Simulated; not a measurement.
# Sn7O16, r2SCAN: a self-consistent calculation at fixed positions

Program: an electronic-structure code (development build), plane waves with its own PAW datasets. The cell is a crystal's, with a point defect. It was generated, and needn't be a real material.

## Input

Lengths are in Å, energies in eV and positions fractional. Keys for the starting density, mixing and convergence are left out.

```yaml
crystal:
  lattice:
    - [4.77806771, 4.77806771, 0.0]
    - [-4.77806771, 4.77806771, 0.0]
    - [0.0, 0.0, 6.30704938]
  atoms:
    - { symbol: Sn, position: [0.0, 0.0, 0.5] }
    - { symbol: Sn, position: [0.5, 0.5, 0.0] }
    - { symbol: Sn, position: [0.5, 0.5, 0.5] }
    - { symbol: Sn, position: [0.5, 0.0, 0.25] }
    - { symbol: Sn, position: [0.5, 0.0, 0.75] }
    - { symbol: Sn, position: [0.0, 0.5, 0.25] }
    - { symbol: Sn, position: [0.0, 0.5, 0.75] }
    - { symbol: O, position: [0.304, 0.0, 0.0], spin: 0.3333 }
    - { symbol: O, position: [0.304, 0.0, 0.5] }
    - { symbol: O, position: [0.804, 0.5, 0.0] }
    - { symbol: O, position: [0.804, 0.5, 0.5] }
    - { symbol: O, position: [0.696, 0.0, 0.0], spin: 0.3333 }
    - { symbol: O, position: [0.696, 0.0, 0.5] }
    - { symbol: O, position: [0.196, 0.5, 0.0] }
    - { symbol: O, position: [0.196, 0.5, 0.5] }
    - { symbol: O, position: [0.5, 0.696, 0.25] }
    - { symbol: O, position: [0.5, 0.696, 0.75] }
    - { symbol: O, position: [0.0, 0.196, 0.25], spin: 0.3333 }
    - { symbol: O, position: [0.0, 0.196, 0.75], spin: 0.3333 }
    - { symbol: O, position: [0.5, 0.304, 0.25] }
    - { symbol: O, position: [0.5, 0.304, 0.75] }
    - { symbol: O, position: [0.0, 0.804, 0.25], spin: 0.3333 }
    - { symbol: O, position: [0.0, 0.804, 0.75], spin: 0.3333 }
kpoints:
  mp_grid: { grid: [3, 3, 3], shift: [0.5, 0.5, 0.5] }
magnetization:
  spin_polarized: true
scf:
  occupations: { method: fermi_dirac, width: 0.0239 }
hamiltonian:
  pseudopotentials: { kind: paw }
  xc: r2scan
basis:
  ecutwfc: 500
total_charge: -2
```

## Result

- Free energy: -51342.0500 eV per cell, -2232.2630 eV per atom (its zero depends on the PAW datasets)
- Energy extrapolated to zero smearing: -51342.0472 eV per cell
- Valence electrons: 196
- k-points at the start of the run: 8
- Spin: collinear
- Total spin moment of the cell: about 2.0 μB

Electrons near each atom are the smooth valence density's integral over a sphere (radii in Å: Sn 1.40, O 0.95). The spheres may overlap, only waves up to 11 Å⁻¹ are summed, and the values aren't ionic charges. The spin moments are the program's own, from other spheres that don't overlap.

| Atom | Electrons | Spin moment, μB |
|---|---|---|
| Sn 1 | 12.71 | -0.01 |
| Sn 2 | 12.74 | 0.00 |
| Sn 3 | 12.75 | 0.00 |
| Sn 4 | 12.75 | 0.00 |
| Sn 5 | 12.75 | 0.00 |
| Sn 6 | 12.76 | 0.00 |
| Sn 7 | 12.76 | 0.00 |
| O 8 | 5.61 | 0.41 |
| O 9 | 5.84 | 0.00 |
| O 10 | 5.84 | 0.00 |
| O 11 | 5.84 | 0.01 |
| O 12 | 5.61 | 0.41 |
| O 13 | 5.84 | 0.00 |
| O 14 | 5.84 | 0.00 |
| O 15 | 5.84 | 0.01 |
| O 16 | 5.84 | -0.01 |
| O 17 | 5.84 | -0.01 |
| O 18 | 5.65 | 0.28 |
| O 19 | 5.65 | 0.28 |
| O 20 | 5.84 | -0.01 |
| O 21 | 5.84 | -0.01 |
| O 22 | 5.65 | 0.28 |
| O 23 | 5.65 | 0.28 |

Long-wave Fourier components of the smooth valence density, as its integral over the cell times exp(-iG·r), in electrons:

| h k l | d, Å | Re | Im |
|---|---|---|---|
| 0 1 0 | 6.757 | -11.9 | 0.00 |
| 1 0 0 | 6.757 | -11.7 | 0.00 |
| 0 0 1 | 6.307 | -11.7 | 0.00 |
| 1 1 0 | 4.778 | -10.6 | 0.00 |
| 1 -1 0 | 4.778 | -10.6 | 0.00 |
| 0 1 1 | 4.611 | -10.4 | 0.00 |
| 0 1 -1 | 4.611 | -10.4 | 0.00 |
| 1 0 1 | 4.611 | -10.4 | 0.00 |
| 1 0 -1 | 4.611 | -10.4 | 0.00 |
| 1 1 1 | 3.809 | -9.42 | 0.00 |
| 1 1 -1 | 3.809 | -9.42 | 0.00 |
| 1 -1 1 | 3.809 | -9.42 | 0.00 |
| 1 -1 -1 | 3.809 | -9.42 | 0.00 |
| 0 2 0 | 3.379 | 69.5 | 0.00 |

This state isn't known to be the ground state.
